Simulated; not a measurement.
# Zr2Co2In8, PBE: a self-consistent calculation at fixed positions

Program: an electronic-structure code (development build), plane waves with its own PAW datasets. The cell is a known structure type with other elements put in, then strained and with its atoms displaced. It was generated, and needn't be a real material.

## Input

Lengths are in Å, energies in eV and positions fractional. Keys for the starting density, mixing and convergence are left out.

```yaml
crystal:
  lattice:
    - [4.504737, -0.094773, 0.051741]
    - [2.429568, -8.251627, -0.062755]
    - [-0.082859, -0.075908, -6.990836]
  atoms:
    - { symbol: Zr, position: [0.366533, 0.236078, 0.782074] }
    - { symbol: Zr, position: [0.643671, 0.748469, 0.247589] }
    - { symbol: Co, position: [0.711596, 0.537939, 0.755941] }
    - { symbol: Co, position: [0.247311, 0.441224, 0.244756] }
    - { symbol: In, position: [0.199299, 0.624996, 0.965023] }
    - { symbol: In, position: [0.834438, 0.366058, 0.475816] }
    - { symbol: In, position: [0.819973, 0.365184, 0.048649] }
    - { symbol: In, position: [0.170339, 0.63624, 0.524438] }
    - { symbol: In, position: [0.539391, 0.890235, 0.755686] }
    - { symbol: In, position: [0.478933, 0.128629, 0.265239] }
    - { symbol: In, position: [0.975445, 0.993743, 0.996549] }
    - { symbol: In, position: [0.958484, 0.009079, 0.485603] }
kpoints:
  mp_grid: { grid: [4, 3, 3], shift: [0.5, 0.5, 0.0] }
magnetization:
  spin_polarized: false
scf:
  occupations: { method: fermi_dirac }
  lower_state_search: "off"
hamiltonian:
  pseudopotentials: { kind: paw }
  xc: pbe
basis:
  ecutwfc: 420
```

## Result

- Free energy: -63401.6667 eV per cell, -5283.4722 eV per atom (its zero depends on the PAW datasets)
- Energy extrapolated to zero smearing: -63401.5520 eV per cell
- Valence electrons: 162
- k-points at the start of the run: 18
- Spin: not polarised

Electrons near each atom are the smooth valence density's integral over a sphere (radii in Å: Zr 1.40, Co 1.39, In 1.40). The spheres may overlap, only waves up to 11 Å⁻¹ are summed, and the values aren't ionic charges.

| Atom | Electrons |
|---|---|
| Zr 1 | 9.85 |
| Zr 2 | 9.82 |
| Co 3 | 16.63 |
| Co 4 | 16.73 |
| In 5 | 11.61 |
| In 6 | 11.61 |
| In 7 | 11.66 |
| In 8 | 11.56 |
| In 9 | 11.52 |
| In 10 | 11.64 |
| In 11 | 11.51 |
| In 12 | 11.56 |

Long-wave Fourier components of the smooth valence density, as its integral over the cell times exp(-iG·r), in electrons:

| h k l | d, Å | Re | Im |
|---|---|---|---|
| 0 1 0 | 8.197 | -21.1 | -3.63 |
| 0 0 1 | 6.988 | 2.16 | -1.89 |
| 0 1 1 | 5.378 | -13.3 | 0.81 |
| 0 1 -1 | 5.260 | 10.5 | -1.05 |
| 1 1 0 | 4.388 | -1.18 | 4.13 |
| 1 0 0 | 4.293 | 2.95 | 4.41 |
| 0 2 0 | 4.099 | 24.5 | 1.01 |
| 1 1 -1 | 3.746 | -20.3 | -3.38 |
| 1 0 -1 | 3.706 | 10.3 | 2.73 |
| 1 1 1 | 3.688 | 21.3 | 3.50 |
| 1 0 1 | 3.612 | -15.7 | -6.90 |
| 0 2 1 | 3.571 | 7.05 | 6.36 |
| 1 2 0 | 3.550 | 0.69 | 8.38 |
| 0 2 -1 | 3.501 | -5.83 | -1.69 |

This state isn't known to be the ground state.
